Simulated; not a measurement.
# Ca4Cu4F16, a composed functional +U: a self-consistent calculation at fixed positions

Program: an electronic-structure code (development build), plane waves with its own PAW datasets. The cell is strained, with displaced atoms. It was generated, and needn't be a real material.

## Input

Lengths are in Å, energies in eV and positions fractional. Keys for the starting density, mixing and convergence are left out.

```yaml
crystal:
  lattice:
    - [-2.673921, 2.697875, 5.138272]
    - [5.350903, -0.012266, 0.007986]
    - [2.649388, 8.053053, -5.129915]
  atoms:
    - { symbol: Ca, position: [0.362907, 0.246461, 0.873802] }
    - { symbol: Ca, position: [0.888546, 0.229219, 0.383276] }
    - { symbol: Ca, position: [0.120321, 0.760656, 0.615633] }
    - { symbol: Ca, position: [0.613567, 0.75049, 0.120415] }
    - { symbol: Cu, position: [0.252191, 0.985535, 0.268297], spin: 1.0 }
    - { symbol: Cu, position: [0.733946, 0.020189, 0.749466], spin: 1.0 }
    - { symbol: Cu, position: [0.983087, 0.482316, 0.990832], spin: 1.0 }
    - { symbol: Cu, position: [0.479693, 0.488507, 0.49289], spin: 1.0 }
    - { symbol: F, position: [0.019907, 0.314591, 0.791435] }
    - { symbol: F, position: [0.536274, 0.2934, 0.286895] }
    - { symbol: F, position: [0.28308, 0.479452, 0.01873] }
    - { symbol: F, position: [0.7916, 0.4374, 0.535295] }
    - { symbol: F, position: [0.358065, 0.924211, 0.093223] }
    - { symbol: F, position: [0.87884, 0.947748, 0.616644] }
    - { symbol: F, position: [0.104925, 0.813527, 0.840545] }
    - { symbol: F, position: [0.615308, 0.803486, 0.344688] }
    - { symbol: F, position: [0.191168, 0.551306, 0.471374] }
    - { symbol: F, position: [0.700039, 0.533738, 0.969916] }
    - { symbol: F, position: [0.449037, 0.711871, 0.709156] }
    - { symbol: F, position: [0.99308, 0.699955, 0.219596] }
    - { symbol: F, position: [0.403028, 0.20866, 0.638494] }
    - { symbol: F, position: [0.897659, 0.21132, 0.14739] }
    - { symbol: F, position: [0.14312, 0.029869, 0.414764] }
    - { symbol: F, position: [0.644356, 0.084953, 0.891253] }
kpoints:
  mp_grid: { grid: [3, 4, 2], shift: [0.0, 0.0, 0.5] }
magnetization:
  spin_polarized: true
scf:
  occupations: { method: fermi_dirac }
hamiltonian:
  pseudopotentials: { kind: paw }
  xc: { exchange: r2scan, correlation: pbe }
  hubbard: { projectors: atomic, sites: [{ species: Cu, l: d, u_eff: 2.83 }] }
basis:
  ecutwfc: 500
```

## Result

- Free energy: -46789.4629 eV per cell, -1949.5610 eV per atom (its zero depends on the PAW datasets)
- Energy extrapolated to zero smearing: -46789.4629 eV per cell
- Valence electrons: 228
- k-points at the start of the run: 12
- Spin: collinear

Electrons near each atom are the smooth valence density's integral over a sphere (radii in Å: Ca 1.40, Cu 1.40, F 0.96). The spheres may overlap, only waves up to 11 Å⁻¹ are summed, and the values aren't ionic charges. The spin moments are the program's own, from other spheres that don't overlap.

| Atom | Electrons | Spin moment, μB |
|---|---|---|
| Ca 1 | 8.52 | 0.00 |
| Ca 2 | 8.53 | 0.00 |
| Ca 3 | 8.75 | 0.00 |
| Ca 4 | 8.56 | 0.00 |
| Cu 5 | 19.04 | 0.78 |
| Cu 6 | 19.08 | 0.78 |
| Cu 7 | 19.05 | 0.79 |
| Cu 8 | 18.95 | 0.77 |
| F 9 | 6.78 | 0.06 |
| F 10 | 6.77 | 0.04 |
| F 11 | 6.79 | 0.05 |
| F 12 | 6.77 | 0.05 |
| F 13 | 6.77 | 0.05 |
| F 14 | 6.79 | 0.04 |
| F 15 | 6.78 | 0.04 |
| F 16 | 6.78 | 0.04 |
| F 17 | 6.80 | 0.05 |
| F 18 | 6.79 | 0.05 |
| F 19 | 6.78 | 0.05 |
| F 20 | 6.78 | 0.06 |
| F 21 | 6.83 | 0.06 |
| F 22 | 6.80 | 0.05 |
| F 23 | 6.84 | 0.05 |
| F 24 | 6.83 | 0.06 |

Long-wave Fourier components of the smooth valence density, as its integral over the cell times exp(-iG·r), in electrons:

| h k l | d, Å | Re | Im |
|---|---|---|---|
| 0 0 1 | 9.521 | -3.22 | 2.74 |
| 1 0 0 | 5.783 | 0.81 | -2.76 |
| 1 0 -1 | 5.140 | 32.1 | 4.92 |
| 1 0 1 | 4.767 | -3.48 | 7.27 |
| 0 0 2 | 4.761 | 2.99 | 6.77 |
| 0 1 0 | 4.752 | 0.54 | -3.02 |
| 1 -1 -1 | 4.741 | -4.63 | 7.18 |
| 1 -1 0 | 4.671 | -11.0 | -0.03 |
| 0 1 1 | 4.661 | 1.15 | -0.61 |
| 0 1 -1 | 3.935 | -9.95 | -1.07 |
| 1 -1 -2 | 3.915 | 1.00 | -0.61 |
| 1 0 -2 | 3.839 | -1.37 | -4.19 |
| 1 -1 1 | 3.801 | -53.6 | 1.21 |
| 0 1 2 | 3.784 | -51.7 | -3.15 |

This state isn't known to be the ground state.
